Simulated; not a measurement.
# I2Li2O4H8, a composed functional: a self-consistent calculation at fixed positions

Program: an electronic-structure code (development build), plane waves with its own PAW datasets. The cell is disordered. It was generated, and needn't be a real material.

## Input

Lengths are in Å, energies in eV and positions fractional. Keys for the starting density, mixing and convergence are left out.

```yaml
crystal:
  lattice:
    - [6.502245, -0.435121, -1.391923]
    - [0.159424, 5.277393, -0.592233]
    - [0.341964, -1.221588, 6.236758]
  atoms:
    - { symbol: I, position: [0.673367, 0.040692, 0.23845] }
    - { symbol: I, position: [0.052551, 0.347606, 0.091055] }
    - { symbol: Li, position: [0.456319, 0.896956, 0.683411] }
    - { symbol: Li, position: [0.976431, 0.782452, 0.555982] }
    - { symbol: O, position: [0.052503, 0.809422, 0.986847] }
    - { symbol: O, position: [0.23477, 0.026183, 0.3433] }
    - { symbol: O, position: [0.711408, 0.605084, 0.87606] }
    - { symbol: O, position: [0.400525, 0.408645, 0.397331] }
    - { symbol: H, position: [0.631013, 0.596262, 0.297846] }
    - { symbol: H, position: [0.430704, 0.686021, 0.96907] }
    - { symbol: H, position: [0.880512, 0.23985, 0.687675] }
    - { symbol: H, position: [0.80606, 0.957716, 0.875861] }
    - { symbol: H, position: [0.24318, 0.504169, 0.636616] }
    - { symbol: H, position: [0.217948, 0.265311, 0.746854] }
    - { symbol: H, position: [0.311038, 0.003475, 0.054979] }
    - { symbol: H, position: [0.714143, 0.239642, 0.855618] }
kpoints:
  mp_grid: { grid: [3, 4, 3], shift: [0.5, 0.0, 0.0] }
magnetization:
  spin_polarized: false
scf:
  occupations: { method: fermi_dirac }
  lower_state_search: "off"
hamiltonian:
  pseudopotentials: { kind: paw }
  xc: { exchange: { pbe: 0.7, slater: 0.3 }, correlation: vwn5 }
basis:
  ecutwfc: 420
```

## Result

- Free energy: -17809.9543 eV per cell, -1113.1221 eV per atom (its zero depends on the PAW datasets)
- Energy extrapolated to zero smearing: -17809.7956 eV per cell
- Valence electrons: 72
- k-points at the start of the run: 19
- Spin: not polarised

Electrons near each atom are the smooth valence density's integral over a sphere (radii in Å: I 1.40, Li 1.40, O 0.95, H 0.66). The spheres may overlap, only waves up to 11 Å⁻¹ are summed, and the values aren't ionic charges.

| Atom | Electrons |
|---|---|
| I 1 | 14.84 |
| I 2 | 14.78 |
| Li 3 | 2.27 |
| Li 4 | 2.23 |
| O 5 | 5.27 |
| O 6 | 5.25 |
| O 7 | 5.27 |
| O 8 | 5.24 |
| H 9 | 0.46 |
| H 10 | 0.43 |
| H 11 | 0.47 |
| H 12 | 0.46 |
| H 13 | 0.45 |
| H 14 | 0.48 |
| H 15 | 0.42 |
| H 16 | 0.46 |

Long-wave Fourier components of the smooth valence density, as its integral over the cell times exp(-iG·r), in electrons:

| h k l | d, Å | Re | Im |
|---|---|---|---|
| 1 0 0 | 6.588 | 6.39 | 2.75 |
| 0 0 1 | 6.006 | 13.6 | -20.3 |
| 0 1 0 | 5.063 | 5.82 | -7.57 |
| 1 0 -1 | 4.813 | 15.2 | 3.68 |
| 0 1 -1 | 4.622 | 8.60 | 10.1 |
| 1 0 1 | 4.139 | 14.5 | 5.76 |
| 1 -1 0 | 4.130 | -1.92 | 9.05 |
| 1 1 0 | 3.908 | -9.84 | 3.14 |
| 1 1 -1 | 3.902 | -15.8 | -12.5 |
| 1 -1 1 | 3.675 | 6.04 | 13.0 |
| 0 1 1 | 3.397 | -16.5 | -10.1 |
| 2 0 0 | 3.294 | -0.21 | -14.9 |
| 1 -1 -1 | 3.183 | -15.0 | 0.21 |
| 2 0 -1 | 3.090 | 16.0 | -15.3 |

This state isn't known to be the ground state.
